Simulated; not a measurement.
# LiGa2Pd, r2SCAN with spin-orbit coupling: a self-consistent calculation at fixed positions

Program: an electronic-structure code (development build), plane waves with its own PAW datasets. The cell is strained, with displaced atoms. It was generated, and needn't be a real material.

## Input

Lengths are in Å, energies in eV and positions fractional. Keys for the starting density, mixing and convergence are left out.

```yaml
crystal:
  lattice:
    - [-0.03735, 2.993977, 2.975124]
    - [2.894646, 0.014386, 2.923388]
    - [2.92358, 2.971175, -0.014548]
  atoms:
    - { symbol: Li, position: [0.047016, 0.016108, 0.935736] }
    - { symbol: Ga, position: [0.266094, 0.225147, 0.235532] }
    - { symbol: Ga, position: [0.74888, 0.831568, 0.729193] }
    - { symbol: Pd, position: [0.522291, 0.508044, 0.463658], spin: 1, spin_axis: [0.70137, 0.71279, -0.00349] }
kpoints:
  mp_grid: { grid: [5, 5, 5], shift: [0.0, 0.5, 0.5] }
magnetization:
  noncollinear: true
  spin_orbit: true
scf:
  occupations: { method: methfessel_paxton, width: 0.2912 }
hamiltonian:
  pseudopotentials: { kind: paw_fr }
  xc: r2scan
basis:
  ecutwfc: 500
```

## Result

- Free energy: -14760.5147 eV per cell, -3690.1287 eV per atom (its zero depends on the PAW datasets)
- Energy extrapolated to zero smearing: -14760.5142 eV per cell
- Valence electrons: 47
- k-points at the start of the run: 125
- Spin: spinor wavefunctions, with every site's spin moment under 0.01 μB

Electrons near each atom are the smooth valence density's integral over a sphere (radii in Å: Li 1.40, Ga 1.40, Pd 1.40). The spheres may overlap, only waves up to 11 Å⁻¹ are summed, and the values aren't ionic charges.

| Atom | Electrons |
|---|---|
| Li 1 | 3.29 |
| Ga 2 | 12.39 |
| Ga 3 | 12.46 |
| Pd 4 | 17.79 |

Long-wave Fourier components of the smooth valence density, as its integral over the cell times exp(-iG·r), in electrons:

| h k l | d, Å | Re | Im |
|---|---|---|---|
| 1 0 0 | 3.453 | -11.9 | 1.25 |
| 0 0 1 | 3.418 | -11.0 | -2.14 |
| 1 1 1 | 3.395 | -15.7 | 0.10 |
| 0 1 0 | 3.373 | -4.46 | -0.70 |
| 1 0 1 | 2.975 | -4.61 | 0.08 |
| 1 1 0 | 2.956 | -3.86 | 0.96 |
| 0 1 1 | 2.927 | -4.01 | 3.76 |
| 2 1 1 | 2.110 | 23.3 | -3.51 |
| 1 0 -1 | 2.104 | 22.7 | -6.06 |
| 1 -1 0 | 2.089 | 22.3 | 0.73 |
| 0 1 -1 | 2.084 | 21.6 | -6.67 |
| 1 1 2 | 2.084 | 22.8 | 2.58 |
| 1 2 1 | 2.057 | 20.3 | -3.61 |
| 2 0 1 | 1.802 | -3.14 | 0.09 |

This state isn't known to be the ground state.
